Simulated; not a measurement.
# Tl3Pd3Gd3, r2SCAN: a self-consistent calculation at fixed positions

Program: an electronic-structure code (development build), plane waves with its own PAW datasets. The cell matches entry 1523616 of the Crystallography Open Database, at 1.032 times its volume per atom.

## Input

Lengths are in Å, energies in eV and positions fractional. Keys for the starting density, mixing and convergence are left out.

```yaml
crystal:
  lattice:
    - [3.923568, 6.795816, 0.0]
    - [-3.923568, 6.795816, 0.0]
    - [0.0, 0.0, 3.846774]
  atoms:
    - { symbol: Tl, position: [0.245, 0.755, 0.0] }
    - { symbol: Tl, position: [0.755, 0.0, 0.0] }
    - { symbol: Tl, position: [0.0, 0.245, 0.0] }
    - { symbol: Pd, position: [0.0, 0.0, 0.5] }
    - { symbol: Pd, position: [0.3333, 0.3334, 0.0] }
    - { symbol: Pd, position: [0.6667, 0.6666, 0.0] }
    - { symbol: Gd, position: [0.585, 0.415, 0.5] }
    - { symbol: Gd, position: [0.415, 0.0, 0.5] }
    - { symbol: Gd, position: [0.0, 0.585, 0.5] }
kpoints:
  mp_grid: { grid: [3, 3, 5], shift: [0.0, 0.0, 0.0] }
magnetization:
  spin_polarized: false
scf:
  occupations: { method: fermi_dirac }
  lower_state_search: standard
hamiltonian:
  pseudopotentials: { kind: paw }
  xc: r2scan
basis:
  ecutwfc: 500
```

## Result

- Free energy: -83353.9355 eV per cell, -9261.5484 eV per atom (its zero depends on the PAW datasets)
- Energy extrapolated to zero smearing: -83353.7147 eV per cell
- Valence electrons: 147
- k-points at the start of the run: 23 (the crystal's symmetry wasn't imposed)
- Spin: not polarised

Electrons near each atom are the smooth valence density's integral over a sphere (radii in Å: Tl 1.40, Pd 1.40, Gd 1.40). The spheres may overlap, only waves up to 11 Å⁻¹ are summed, and the values aren't ionic charges.

| Atom | Electrons |
|---|---|
| Tl 1 | 11.47 |
| Tl 2 | 11.47 |
| Tl 3 | 11.47 |
| Pd 4 | 17.50 |
| Pd 5 | 17.34 |
| Pd 6 | 17.34 |
| Gd 7 | 15.83 |
| Gd 8 | 15.83 |
| Gd 9 | 15.83 |

Long-wave Fourier components of the smooth valence density, as its integral over the cell times exp(-iG·r), in electrons:

| h k l | d, Å | Re | Im |
|---|---|---|---|
| 0 1 0 | 6.796 | 0.59 | 0.00 |
| 1 0 0 | 6.796 | 0.61 | 0.00 |
| 1 1 0 | 6.796 | 0.61 | 0.00 |
| 1 -1 0 | 3.924 | 17.6 | -7.02 |
| 1 2 0 | 3.924 | 17.6 | -7.02 |
| 2 1 0 | 3.924 | 17.6 | 7.02 |
| 0 0 1 | 3.847 | 2.14 | 0.00 |
| 0 2 0 | 3.398 | 14.9 | 0.00 |
| 2 0 0 | 3.398 | 14.9 | 0.00 |
| 2 2 0 | 3.398 | 14.9 | 0.00 |
| 0 1 1 | 3.348 | -8.97 | 0.00 |
| 0 1 -1 | 3.348 | -8.97 | 0.00 |
| 1 0 1 | 3.348 | -8.95 | 0.00 |
| 1 0 -1 | 3.348 | -8.96 | 0.00 |

This state isn't known to be the ground state.
